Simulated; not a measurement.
# CeH2, r2SCAN: a self-consistent calculation at fixed positions

Program: an electronic-structure code (development build), plane waves with its own PAW datasets. The system is an isolated atom, molecule or cluster in a periodic box.

## Input

Lengths are in Å, energies in eV and positions fractional. Keys for the starting density, mixing and convergence are left out.

```yaml
crystal:
  lattice:
    - [14.619838, 0.0, 0.0]
    - [0.0, 14.619838, 0.0]
    - [0.0, 0.0, 14.619838]
  atoms:
    - { symbol: Ce, position: [0.5, 0.5, 0.5], spin: 1 }
    - { symbol: H, position: [0.5, 0.5, 0.645765797] }
    - { symbol: H, position: [0.5, 0.5, 0.354234203] }
kpoints:
  mp_grid: { grid: [1, 1, 1], shift: [0.0, 0.0, 0.0] }
magnetization:
  spin_polarized: true
scf:
  occupations: { method: methfessel_paxton, width: 0.033 }
hamiltonian:
  pseudopotentials: { kind: paw }
  xc: r2scan
basis:
  ecutwfc: 500
```

## Result

- Free energy: -6618.0358 eV per cell, -2206.0119 eV per atom (its zero depends on the PAW datasets)
- Energy extrapolated to zero smearing: -6618.0358 eV per cell
- Valence electrons: 14
- k-points at the start of the run: 1 (the crystal's symmetry wasn't imposed)
- Spin: collinear
- Total spin moment of the cell: about 2.0 μB

Electrons near each atom are the smooth valence density's integral over a sphere (radii in Å: Ce 1.40, H 0.66). The spheres may overlap, only waves up to 11 Å⁻¹ are summed, and the values aren't ionic charges. The spin moments are the program's own, from other spheres that don't overlap.

| Atom | Electrons | Spin moment, μB |
|---|---|---|
| Ce 1 | 9.26 | 1.10 |
| H 2 | 0.65 | -0.05 |
| H 3 | 0.65 | -0.05 |

Long-wave Fourier components of the smooth valence density, as its integral over the cell times exp(-iG·r), in electrons:

| h k l | d, Å | Re | Im |
|---|---|---|---|
| 0 0 1 | 14.620 | -12.3 | 0.00 |
| 0 1 0 | 14.620 | -13.4 | 0.00 |
| 1 0 0 | 14.620 | -13.4 | 0.00 |
| 0 1 1 | 10.338 | 11.9 | 0.00 |
| 0 1 -1 | 10.338 | 11.9 | 0.00 |
| 1 0 1 | 10.338 | 11.8 | 0.00 |
| 1 0 -1 | 10.338 | 11.8 | 0.00 |
| 1 1 0 | 10.338 | 12.8 | 0.00 |
| 1 -1 0 | 10.338 | 13.0 | 0.00 |
| 1 1 1 | 8.441 | -11.3 | 0.00 |
| 1 1 -1 | 8.441 | -11.3 | 0.00 |
| 1 -1 1 | 8.441 | -11.4 | 0.00 |
| 1 -1 -1 | 8.441 | -11.4 | 0.00 |
| 0 0 2 | 7.310 | 8.72 | 0.00 |

This state isn't known to be the ground state.
